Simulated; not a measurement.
# Al2PbSe4, HSE06: a self-consistent calculation at fixed positions

Program: an electronic-structure code (development build), plane waves with its own PAW datasets. The cell is a known structure type with other elements put in, at an estimated volume. It was generated, and needn't be a real material.

## Input

Lengths are in Å, energies in eV and positions fractional. Keys for the starting density, mixing and convergence are left out.

```yaml
crystal:
  lattice:
    - [0.0, 5.712546, 0.0]
    - [5.712546, 0.0, 0.0]
    - [2.856273, 2.856273, -5.374276]
  atoms:
    - { symbol: Al, position: [0.75, 0.25, 0.5] }
    - { symbol: Pb, position: [0.0, 0.0, 0.0] }
    - { symbol: Se, position: [0.403, 0.413, 0.724] }
    - { symbol: Se, position: [0.587, 0.127, 0.276] }
    - { symbol: Se, position: [0.873, 0.863, 0.724] }
    - { symbol: Se, position: [0.137, 0.597, 0.276] }
    - { symbol: Al, position: [0.5, 0.5, 0.0] }
kpoints:
  mp_grid: { grid: [2, 2, 2], shift: [0, 0, 0] }
magnetization:
  spin_polarized: false
scf:
  occupations: { method: fermi_dirac }
hamiltonian:
  pseudopotentials: { kind: paw }
  xc: hse06
basis:
  ecutwfc: 420
```

## Result

The hybrid ran on the mesh above. Its free energy and density were then corrected to a 4×4×4 mesh, by adding the change that a PBE run showed between the two meshes.

- Free energy: -34872.0399 eV per cell, -4981.7200 eV per atom (its zero depends on the PAW datasets)
- Valence electrons: 84
- k-points at the start of the run: 4
- Spin: not polarised

Electrons near each atom are the smooth valence density's integral over a sphere (radii in Å: Al 1.40, Pb 1.40, Se 1.40). The spheres may overlap, only waves up to 11 Å⁻¹ are summed, and the values aren't ionic charges.

| Atom | Electrons |
|---|---|
| Al 1 | 2.26 |
| Pb 2 | 12.22 |
| Se 3 | 15.26 |
| Se 4 | 15.26 |
| Se 5 | 15.26 |
| Se 6 | 15.26 |
| Al 7 | 2.32 |

Long-wave Fourier components of the smooth valence density, as the integral over the cell of the density times exp(-iG·r), in electrons:

| h k l | d, Å | Re | Im |
|---|---|---|---|
| 0 0 1 | 5.374 | 1.93 | 0.00 |
| 0 1 0 | 5.044 | 4.75 | -0.22 |
| 0 1 1 | 5.044 | 4.75 | 0.22 |
| 1 0 0 | 5.044 | 4.75 | 0.22 |
| 1 0 1 | 5.044 | 4.75 | -0.22 |
| 1 1 1 | 4.039 | 10.3 | 0.00 |
| 1 -1 0 | 4.039 | 10.3 | 0.00 |
| 1 1 0 | 3.229 | 9.13 | 44.5 |
| 1 1 2 | 3.229 | 9.13 | -44.5 |
| 1 -1 1 | 3.229 | 9.13 | 44.5 |
| 1 -1 -1 | 3.229 | 9.13 | -44.5 |
| 0 1 2 | 3.035 | 11.9 | -1.04 |
| 0 1 -1 | 3.035 | 11.9 | 1.04 |
| 1 0 2 | 3.035 | 11.9 | 1.04 |

This state isn't known to be the ground state.
